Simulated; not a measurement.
# Mn4Si4N8Fe, PBE: a self-consistent calculation at fixed positions

Program: an electronic-structure code (development build), plane waves with its own PAW datasets. The cell is a crystal's, with a point defect. It was generated, and needn't be a real material.

## Input

Lengths are in Å, energies in eV and positions fractional. Keys for the starting density, mixing and convergence are left out.

```yaml
crystal:
  lattice:
    - [5.088846, -0.003077, 0.024751]
    - [-0.003817, 6.496945, 0.053792]
    - [0.023912, 0.041887, 5.077238]
  atoms:
    - { symbol: Mn, position: [0.067187, 0.624692, 0.001488] }
    - { symbol: Mn, position: [0.942963, 0.378675, 0.501586] }
    - { symbol: Mn, position: [0.424329, 0.124787, 0.500335] }
    - { symbol: Mn, position: [0.569246, 0.882909, 0.992543] }
    - { symbol: Si, position: [0.081992, 0.13095, 0.000232] }
    - { symbol: Si, position: [0.92868, 0.865985, 0.489313] }
    - { symbol: Si, position: [0.42792, 0.633266, 0.502911] }
    - { symbol: Si, position: [0.57692, 0.377409, 0.00452] }
    - { symbol: "N", position: [0.068105, 0.086762, 0.3326] }
    - { symbol: "N", position: [0.939185, 0.908983, 0.85702] }
    - { symbol: "N", position: [0.435914, 0.586573, 0.850685] }
    - { symbol: "N", position: [0.555406, 0.416352, 0.35276] }
    - { symbol: "N", position: [0.113039, 0.650347, 0.414102] }
    - { symbol: "N", position: [0.899345, 0.327269, 0.918181] }
    - { symbol: "N", position: [0.398292, 0.15624, 0.905212] }
    - { symbol: "N", position: [0.606879, 0.836278, 0.408761] }
    - { symbol: Fe, position: [0.339656, 0.386808, 0.731254] }
kpoints:
  mp_grid: { grid: [4, 3, 4], shift: [0.0, 0.0, 0.5] }
magnetization:
  spin_polarized: false
scf:
  occupations: { method: fermi_dirac }
  lower_state_search: "off"
hamiltonian:
  pseudopotentials: { kind: paw }
  xc: pbe
basis:
  ecutwfc: 420
```

## Result

- Free energy: -25685.9332 eV per cell, -1510.9372 eV per atom (its zero depends on the PAW datasets)
- Energy extrapolated to zero smearing: -25685.6380 eV per cell
- Valence electrons: 132
- k-points at the start of the run: 24
- Spin: not polarised

Electrons near each atom are the smooth valence density's integral over a sphere (radii in Å: Mn 1.40, Si 1.40, N 1.02, Fe 1.40). The spheres may overlap, only waves up to 11 Å⁻¹ are summed, and the values aren't ionic charges.

| Atom | Electrons |
|---|---|
| Mn 1 | 14.73 |
| Mn 2 | 14.76 |
| Mn 3 | 14.97 |
| Mn 4 | 14.68 |
| Si 5 | 6.25 |
| Si 6 | 5.37 |
| Si 7 | 6.49 |
| Si 8 | 6.55 |
| N 9 | 5.17 |
| N 10 | 5.06 |
| N 11 | 5.74 |
| N 12 | 5.14 |
| N 13 | 5.25 |
| N 14 | 5.25 |
| N 15 | 5.41 |
| N 16 | 5.23 |
| Fe 17 | 19.04 |

Long-wave Fourier components of the smooth valence density, as its integral over the cell times exp(-iG·r), in electrons:

| h k l | d, Å | Re | Im |
|---|---|---|---|
| 0 1 0 | 6.496 | -11.1 | -9.80 |
| 1 0 0 | 5.089 | -7.00 | -13.8 |
| 0 0 1 | 5.077 | -1.19 | 14.0 |
| 0 1 1 | 4.032 | 11.5 | 12.6 |
| 1 -1 0 | 4.008 | -7.27 | 4.57 |
| 1 1 0 | 4.003 | -23.9 | 13.4 |
| 0 1 -1 | 3.968 | -6.09 | 31.5 |
| 1 0 1 | 3.611 | 11.4 | -4.70 |
| 1 0 -1 | 3.577 | -9.15 | 10.4 |
| 0 2 0 | 3.248 | 3.50 | 11.3 |
| 1 1 1 | 3.171 | -11.4 | 6.58 |
| 1 -1 -1 | 3.150 | 2.77 | -1.45 |
| 1 -1 1 | 3.142 | -7.01 | 19.6 |
| 1 1 -1 | 3.117 | 14.5 | 11.2 |

This state isn't known to be the ground state.
